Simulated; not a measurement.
# O8Dy4Ca2, PBE: a self-consistent calculation at fixed positions

Program: an electronic-structure code (development build), plane waves with its own PAW datasets. The cell is a known structure type with other elements put in, at an estimated volume. It was generated, and needn't be a real material.

## Input

Lengths are in Å, energies in eV and positions fractional. Keys for the starting density, mixing and convergence are left out.

```yaml
crystal:
  lattice:
    - [6.04854, 0.0, 0.0]
    - [0.0, 4.096264, 0.0]
    - [-1.513049, 0.0, 7.531031]
  atoms:
    - { symbol: O, position: [0.6377, 0.25, 0.0746] }
    - { symbol: O, position: [0.3623, 0.75, 0.9254] }
    - { symbol: O, position: [0.1361, 0.25, 0.0713] }
    - { symbol: O, position: [0.8639, 0.75, 0.9287] }
    - { symbol: Dy, position: [0.3434, 0.25, 0.8882] }
    - { symbol: Dy, position: [0.6566, 0.75, 0.1118] }
    - { symbol: Ca, position: [0.7309, 0.25, 0.4273] }
    - { symbol: Ca, position: [0.2691, 0.75, 0.5727] }
    - { symbol: O, position: [0.5472, 0.25, 0.6968] }
    - { symbol: O, position: [0.4528, 0.75, 0.3032] }
    - { symbol: O, position: [0.0612, 0.25, 0.6934] }
    - { symbol: O, position: [0.9388, 0.75, 0.3066] }
    - { symbol: Dy, position: [0.8454, 0.25, 0.871] }
    - { symbol: Dy, position: [0.1546, 0.75, 0.129] }
kpoints:
  mp_grid: { grid: [3, 5, 3], shift: [0.5, 0.0, 0.0] }
magnetization:
  spin_polarized: false
scf:
  occupations: { method: fermi_dirac }
  lower_state_search: "off"
hamiltonian:
  pseudopotentials: { kind: paw }
  xc: pbe
basis:
  ecutwfc: 420
```

## Result

- Free energy: -50595.4583 eV per cell, -3613.9613 eV per atom (its zero depends on the PAW datasets)
- Energy extrapolated to zero smearing: -50594.4696 eV per cell
- Valence electrons: 148
- k-points at the start of the run: 15
- Spin: not polarised

Electrons near each atom are the smooth valence density's integral over a sphere (radii in Å: O 0.95, Dy 1.40, Ca 1.40). The spheres may overlap, only waves up to 11 Å⁻¹ are summed, and the values aren't ionic charges.

| Atom | Electrons |
|---|---|
| O 1 | 5.89 |
| O 2 | 5.89 |
| O 3 | 5.88 |
| O 4 | 5.88 |
| Dy 5 | 19.06 |
| Dy 6 | 19.06 |
| Ca 7 | 8.39 |
| Ca 8 | 8.39 |
| O 9 | 5.74 |
| O 10 | 5.74 |
| O 11 | 5.75 |
| O 12 | 5.75 |
| Dy 13 | 18.87 |
| Dy 14 | 18.87 |

Long-wave Fourier components of the smooth valence density, as the integral over the cell of the density times exp(-iG·r), in electrons:

| h k l | d, Å | Re | Im |
|---|---|---|---|
| 0 0 1 | 7.531 | 50.3 | 0.00 |
| 1 0 0 | 5.930 | -1.85 | 0.00 |
| 1 0 -1 | 5.181 | -5.28 | 0.00 |
| 1 0 1 | 4.268 | 5.90 | 0.00 |
| 0 0 2 | 3.765 | 8.00 | 0.00 |
| 0 1 1 | 3.598 | 43.6 | 0.00 |
| 0 1 -1 | 3.598 | -43.6 | 0.00 |
| 1 0 -2 | 3.507 | 6.90 | 0.00 |
| 1 1 0 | 3.370 | 11.3 | 0.00 |
| 1 -1 0 | 3.370 | -11.3 | 0.00 |
| 1 1 -1 | 3.213 | -13.8 | 0.00 |
| 1 -1 -1 | 3.213 | 13.8 | 0.00 |
| 2 0 -1 | 2.965 | 19.2 | 0.00 |
| 2 0 0 | 2.965 | -18.3 | 0.00 |

This state isn't known to be the ground state. Spin polarisation was switched off, and a magnetic state may lie much lower.
